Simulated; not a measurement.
# Ag2K4F8, r2SCAN: a self-consistent calculation at fixed positions

Program: an electronic-structure code (development build), plane waves with its own PAW datasets. The cell matches entry 7200988 of the Crystallography Open Database, at 1.002 times its volume per atom.

## Input

Lengths are in Å, energies in eV and positions fractional. Keys for the starting density, mixing and convergence are left out.

```yaml
crystal:
  lattice:
    - [6.185071, 0.0, 0.0]
    - [3.092535, -6.319137, 0.0]
    - [0.0, 0.0, -6.439197]
  atoms:
    - { symbol: Ag, position: [0.5, 0.0, 0.5] }
    - { symbol: Ag, position: [0.0, 0.0, 0.0] }
    - { symbol: K, position: [0.14307, 0.71386, 0.481] }
    - { symbol: K, position: [0.35693, 0.28614, 0.981] }
    - { symbol: K, position: [0.85693, 0.28614, 0.519] }
    - { symbol: K, position: [0.64307, 0.71386, 0.019] }
    - { symbol: F, position: [0.6611, 0.6778, 0.4301] }
    - { symbol: F, position: [0.8389, 0.3222, 0.9301] }
    - { symbol: F, position: [0.3389, 0.3222, 0.5699] }
    - { symbol: F, position: [0.1611, 0.6778, 0.0699] }
    - { symbol: F, position: [0.2782, 0.9436, 0.75] }
    - { symbol: F, position: [0.2218, 0.0564, 0.25] }
    - { symbol: F, position: [0.7218, 0.0564, 0.25] }
    - { symbol: F, position: [0.7782, 0.9436, 0.75] }
kpoints:
  mp_grid: { grid: [3, 3, 3], shift: [0.0, 0.0, 0.5] }
magnetization:
  spin_polarized: false
scf:
  occupations: { method: fermi_dirac, width: 0.0106 }
  lower_state_search: "off"
hamiltonian:
  pseudopotentials: { kind: paw }
  xc: r2scan
basis:
  ecutwfc: 500
```

## Result

- Free energy: -27864.3284 eV per cell, -1990.3092 eV per atom (its zero depends on the PAW datasets)
- Energy extrapolated to zero smearing: -27864.3214 eV per cell
- Valence electrons: 130
- k-points at the start of the run: 8
- Spin: not polarised

Electrons near each atom are the smooth valence density's integral over a sphere (radii in Å: Ag 1.40, K 1.40, F 0.96). The spheres may overlap, only waves up to 11 Å⁻¹ are summed, and the values aren't ionic charges.

| Atom | Electrons |
|---|---|
| Ag 1 | 17.97 |
| Ag 2 | 17.97 |
| K 3 | 7.83 |
| K 4 | 7.83 |
| K 5 | 7.83 |
| K 6 | 7.83 |
| F 7 | 6.70 |
| F 8 | 6.70 |
| F 9 | 6.70 |
| F 10 | 6.70 |
| F 11 | 6.69 |
| F 12 | 6.69 |
| F 13 | 6.69 |
| F 14 | 6.69 |

Long-wave Fourier components of the smooth valence density, as the integral over the cell of the density times exp(-iG·r), in electrons:

| h k l | d, Å | Re | Im |
|---|---|---|---|
| 0 1 0 | 6.319 | 40.7 | 0.00 |
| 0 1 1 | 4.510 | 4.02 | 0.00 |
| 0 1 -1 | 4.510 | -4.02 | 0.00 |
| 1 0 1 | 4.206 | 26.3 | 0.00 |
| 1 0 -1 | 4.206 | 26.3 | 0.00 |
| 1 1 1 | 4.206 | 26.3 | 0.00 |
| 1 1 -1 | 4.206 | 26.3 | 0.00 |
| 0 0 2 | 3.220 | 38.9 | 0.00 |
| 0 2 0 | 3.160 | 10.1 | 0.00 |
| 2 1 0 | 3.092 | 46.4 | 0.00 |
| 1 2 1 | 3.063 | 23.8 | 0.00 |
| 1 2 -1 | 3.063 | 23.8 | 0.00 |
| 1 -1 1 | 3.063 | 23.8 | 0.00 |
| 1 -1 -1 | 3.063 | 23.8 | 0.00 |

This state isn't known to be the ground state.
